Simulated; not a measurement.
# Au3In3La3, r2SCAN with spin-orbit coupling: a self-consistent calculation at fixed positions

Program: an electronic-structure code (development build), plane waves with its own PAW datasets. The cell matches entry 1510189 of the Crystallography Open Database, at 0.990 times its volume per atom.

## Input

Lengths are in Å, energies in eV and positions fractional. Keys for the starting density, mixing and convergence are left out.

```yaml
crystal:
  lattice:
    - [7.700954, 0.0, 0.0]
    - [-3.850477, 6.669223, 0.0]
    - [0.0, 0.0, 4.300455]
  atoms:
    - { symbol: Au, position: [0.0, 0.0, 0.5] }
    - { symbol: In, position: [0.245, 0.0, 0.0] }
    - { symbol: In, position: [0.755, 0.755, 0.0] }
    - { symbol: In, position: [0.0, 0.245, 0.0] }
    - { symbol: Au, position: [0.3333, 0.6667, 0.0] }
    - { symbol: Au, position: [0.6667, 0.3333, 0.0] }
    - { symbol: La, position: [0.585, 0.0, 0.5] }
    - { symbol: La, position: [0.415, 0.415, 0.5] }
    - { symbol: La, position: [0.0, 0.585, 0.5] }
kpoints:
  mp_grid: { grid: [3, 3, 4], shift: [0.0, 0.0, 0.5] }
magnetization:
  noncollinear: true
  spin_orbit: true
scf:
  occupations: { method: fermi_dirac }
hamiltonian:
  pseudopotentials: { kind: paw_fr }
  xc: r2scan
basis:
  ecutwfc: 500
```

## Result

- Free energy: -74982.2974 eV per cell, -8331.3664 eV per atom (its zero depends on the PAW datasets)
- Energy extrapolated to zero smearing: -74982.2411 eV per cell
- Valence electrons: 129
- k-points at the start of the run: 8
- Spin: spinor wavefunctions, with every site's spin moment under 0.01 μB

Electrons near each atom are the smooth valence density's integral over a sphere (radii in Å: Au 1.40, In 1.40, La 1.40). The spheres may overlap, only waves up to 11 Å⁻¹ are summed, and the values aren't ionic charges.

| Atom | Electrons |
|---|---|
| Au 1 | 17.98 |
| In 2 | 11.55 |
| In 3 | 11.54 |
| In 4 | 11.55 |
| Au 5 | 17.97 |
| Au 6 | 17.97 |
| La 7 | 8.19 |
| La 8 | 8.19 |
| La 9 | 8.19 |

Long-wave Fourier components of the smooth valence density, as its integral over the cell times exp(-iG·r), in electrons:

| h k l | d, Å | Re | Im |
|---|---|---|---|
| 0 1 0 | 6.669 | 5.92 | 0.00 |
| 1 0 0 | 6.669 | 5.92 | 0.00 |
| 1 -1 0 | 6.669 | 5.90 | 0.00 |
| 0 0 1 | 4.301 | 25.0 | 0.00 |
| 1 1 0 | 3.850 | 26.6 | -6.98 |
| 2 -1 0 | 3.850 | 26.6 | 6.98 |
| 1 -2 0 | 3.850 | 26.6 | -6.98 |
| 1 0 1 | 3.614 | -14.0 | 0.00 |
| 1 0 -1 | 3.614 | -14.0 | 0.00 |
| 0 1 1 | 3.614 | -14.0 | 0.00 |
| 0 1 -1 | 3.614 | -14.0 | 0.00 |
| 1 -1 1 | 3.614 | -14.1 | 0.00 |
| 1 -1 -1 | 3.614 | -14.1 | 0.00 |
| 0 2 0 | 3.335 | 0.86 | 0.00 |

This state isn't known to be the ground state.
